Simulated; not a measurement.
# GdS2Rb, r2SCAN: a self-consistent calculation at fixed positions

Program: an electronic-structure code (development build), plane waves with its own PAW datasets. The cell is a known structure type with other elements put in, then strained and with its atoms displaced. It was generated, and needn't be a real material.

## Input

Lengths are in Å, energies in eV and positions fractional. Keys for the starting density, mixing and convergence are left out.

```yaml
crystal:
  lattice:
    - [2.063034, 3.556408, 0.007934]
    - [-2.071773, 3.561454, 0.015263]
    - [-2.08274, 1.214191, 7.780846]
  atoms:
    - { symbol: Gd, position: [0.461932, 0.007284, 0.503725] }
    - { symbol: S, position: [0.188086, 0.547043, 0.679188] }
    - { symbol: S, position: [0.754627, 0.508563, 0.294546] }
    - { symbol: Rb, position: [0.991659, 0.019453, 0.985205] }
kpoints:
  mp_grid: { grid: [5, 5, 3], shift: [0.5, 0.0, 0.5] }
magnetization:
  spin_polarized: false
scf:
  occupations: { method: fermi_dirac }
  lower_state_search: standard
hamiltonian:
  pseudopotentials: { kind: paw }
  xc: r2scan
basis:
  ecutwfc: 500
```

## Result

- Free energy: -14435.6401 eV per cell, -3608.9100 eV per atom (its zero depends on the PAW datasets)
- Energy extrapolated to zero smearing: -14435.5517 eV per cell
- Valence electrons: 39
- k-points at the start of the run: 38
- Spin: not polarised

Electrons near each atom are the smooth valence density's integral over a sphere (radii in Å: Gd 1.40, S 1.32, Rb 1.40). The spheres may overlap, only waves up to 11 Å⁻¹ are summed, and the values aren't ionic charges.

| Atom | Electrons |
|---|---|
| Gd 1 | 15.73 |
| S 2 | 5.42 |
| S 3 | 5.31 |
| Rb 4 | 7.48 |

Long-wave Fourier components of the smooth valence density, as its integral over the cell times exp(-iG·r), in electrons:

| h k l | d, Å | Re | Im |
|---|---|---|---|
| 0 0 1 | 7.773 | -12.3 | 0.74 |
| 0 0 2 | 3.887 | 12.2 | -0.54 |
| 0 1 1 | 3.541 | -5.08 | 0.49 |
| 1 0 0 | 3.530 | -5.01 | -2.30 |
| 1 1 0 | 3.515 | -7.16 | -2.60 |
| 0 1 0 | 3.415 | 9.92 | 0.02 |
| 1 0 -1 | 3.415 | 9.53 | 2.17 |
| 1 1 1 | 3.410 | 10.3 | 1.55 |
| 0 1 2 | 3.059 | 19.5 | -0.74 |
| 1 0 1 | 3.046 | 19.1 | 4.11 |
| 1 1 -1 | 3.029 | 19.8 | 1.17 |
| 1 1 2 | 2.838 | -2.59 | -0.44 |
| 1 0 -2 | 2.835 | -3.36 | -3.30 |
| 0 1 -1 | 2.831 | -4.03 | -1.17 |

This state isn't known to be the ground state.
